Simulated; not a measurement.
# K2Co4S6, a composed functional: a self-consistent calculation at fixed positions

Program: an electronic-structure code (development build), plane waves with its own PAW datasets. The cell is a known structure type with other elements put in, then strained and with its atoms displaced. It was generated, and needn't be a real material.

## Input

Lengths are in Å, energies in eV and positions fractional. Keys for the starting density, mixing and convergence are left out.

```yaml
crystal:
  lattice:
    - [4.523118, 5.636789, 0.065421]
    - [4.559744, -5.666867, 0.00079]
    - [-0.039738, -0.031855, -5.548945]
  atoms:
    - { symbol: K, position: [0.643013, 0.317249, 0.793018] }
    - { symbol: K, position: [0.355745, 0.707731, 0.24305] }
    - { symbol: Co, position: [0.828281, 0.830745, 0.004272] }
    - { symbol: Co, position: [0.14081, 0.122, 0.512531] }
    - { symbol: Co, position: [0.127866, 0.110012, 0.039212] }
    - { symbol: Co, position: [0.878428, 0.842939, 0.523916] }
    - { symbol: S, position: [0.085948, 0.879508, 0.725529] }
    - { symbol: S, position: [0.882824, 0.130769, 0.259376] }
    - { symbol: S, position: [0.63031, 0.831997, 0.762772] }
    - { symbol: S, position: [0.408349, 0.161162, 0.25724] }
    - { symbol: S, position: [0.830213, 0.583708, 0.198971] }
    - { symbol: S, position: [0.165428, 0.391936, 0.772497] }
kpoints:
  mp_grid: { grid: [3, 3, 3], shift: [0.0, 0.5, 0.5] }
magnetization:
  spin_polarized: false
scf:
  occupations: { method: fermi_dirac }
  lower_state_search: "off"
hamiltonian:
  pseudopotentials: { kind: paw }
  xc: { exchange: r2scan, correlation: pbesol }
basis:
  ecutwfc: 500
```

## Result

- Free energy: -29089.3450 eV per cell, -2424.1121 eV per atom (its zero depends on the PAW datasets)
- Energy extrapolated to zero smearing: -29089.1440 eV per cell
- Valence electrons: 122
- k-points at the start of the run: 14
- Spin: not polarised

Electrons near each atom are the smooth valence density's integral over a sphere (radii in Å: K 1.40, Co 1.39, S 1.32). The spheres may overlap, only waves up to 11 Å⁻¹ are summed, and the values aren't ionic charges.

| Atom | Electrons |
|---|---|
| K 1 | 7.81 |
| K 2 | 7.80 |
| Co 3 | 17.21 |
| Co 4 | 16.83 |
| Co 5 | 16.66 |
| Co 6 | 17.27 |
| S 7 | 6.10 |
| S 8 | 5.31 |
| S 9 | 5.61 |
| S 10 | 5.25 |
| S 11 | 5.31 |
| S 12 | 5.15 |

Long-wave Fourier components of the smooth valence density, as its integral over the cell times exp(-iG·r), in electrons:

| h k l | d, Å | Re | Im |
|---|---|---|---|
| 0 1 0 | 7.103 | 38.9 | 5.55 |
| 1 0 0 | 7.057 | 36.0 | 3.05 |
| 1 -1 0 | 5.652 | 57.0 | -7.46 |
| 0 0 1 | 5.548 | 3.37 | -0.79 |
| 1 1 0 | 4.541 | -5.52 | -2.72 |
| 1 0 -1 | 4.401 | 2.34 | 5.11 |
| 0 1 -1 | 4.381 | -4.25 | 2.56 |
| 0 1 1 | 4.364 | -2.59 | -0.68 |
| 1 0 1 | 4.323 | -10.4 | 7.29 |
| 1 -1 -1 | 3.982 | -3.69 | -0.49 |
| 1 -1 1 | 3.937 | 2.16 | 5.15 |
| 0 2 0 | 3.551 | -18.9 | -1.13 |
| 1 1 -1 | 3.539 | 5.82 | -0.67 |
| 2 0 0 | 3.528 | -12.9 | -1.91 |

This state isn't known to be the ground state.
